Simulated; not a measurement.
# Mn2Sn2Ir2, PBE: a self-consistent calculation at fixed positions

Program: an electronic-structure code (development build), plane waves with its own PAW datasets. The cell is strained, with displaced atoms. It was generated, and needn't be a real material.

## Input

Lengths are in Å, energies in eV and positions fractional. Keys for the starting density, mixing and convergence are left out.

```yaml
crystal:
  lattice:
    - [-2.983793, 6.059802, 2.960019]
    - [2.958028, -0.003077, 2.940409]
    - [2.974588, 3.035117, -0.019638]
  atoms:
    - { symbol: Mn, position: [0.010814, 0.936062, 0.025927] }
    - { symbol: Mn, position: [0.485238, 0.510224, 0.019102] }
    - { symbol: Sn, position: [0.1248, 0.41823, 0.245077] }
    - { symbol: Sn, position: [0.630576, 0.867002, 0.264702] }
    - { symbol: Ir, position: [0.244132, 0.696976, 0.544496] }
    - { symbol: Ir, position: [0.750817, 0.203504, 0.510058] }
kpoints:
  mp_grid: { grid: [3, 5, 5], shift: [0.5, 0.0, 0.5] }
magnetization:
  spin_polarized: false
scf:
  occupations: { method: fermi_dirac }
  lower_state_search: "off"
hamiltonian:
  pseudopotentials: { kind: paw }
  xc: pbe
basis:
  ecutwfc: 420
```

## Result

- Free energy: -43710.5955 eV per cell, -7285.0993 eV per atom (its zero depends on the PAW datasets)
- Energy extrapolated to zero smearing: -43710.3560 eV per cell
- Valence electrons: 92
- k-points at the start of the run: 38
- Spin: not polarised

Electrons near each atom are the smooth valence density's integral over a sphere (radii in Å: Mn 1.40, Sn 1.40, Ir 1.40). The spheres may overlap, only waves up to 11 Å⁻¹ are summed, and the values aren't ionic charges.

| Atom | Electrons |
|---|---|
| Mn 1 | 14.67 |
| Mn 2 | 14.46 |
| Sn 3 | 13.11 |
| Sn 4 | 12.81 |
| Ir 5 | 16.09 |
| Ir 6 | 16.05 |

Long-wave Fourier components of the smooth valence density, as the integral over the cell of the density times exp(-iG·r), in electrons:

| h k l | d, Å | Re | Im |
|---|---|---|---|
| 1 0 0 | 6.910 | 1.00 | -1.90 |
| 1 0 1 | 3.651 | 2.76 | -3.81 |
| 0 1 1 | 3.580 | -0.65 | 5.69 |
| 0 1 0 | 3.567 | -3.25 | 7.46 |
| 0 0 1 | 3.465 | -0.37 | -17.5 |
| 2 0 0 | 3.455 | -0.93 | -18.3 |
| 1 -1 0 | 3.439 | -2.11 | 21.0 |
| 1 1 1 | 3.434 | 2.97 | 15.1 |
| 2 0 1 | 3.033 | 23.9 | -4.14 |
| 1 -1 -1 | 2.973 | 23.2 | -4.79 |
| 1 1 0 | 2.955 | 22.6 | 12.1 |
| 2 -1 0 | 2.748 | -3.76 | -5.51 |
| 1 0 -1 | 2.738 | -1.62 | -2.02 |
| 2 1 1 | 2.738 | 1.39 | 0.41 |

This state isn't known to be the ground state. Spin polarisation was switched off, and a magnetic state may lie much lower.
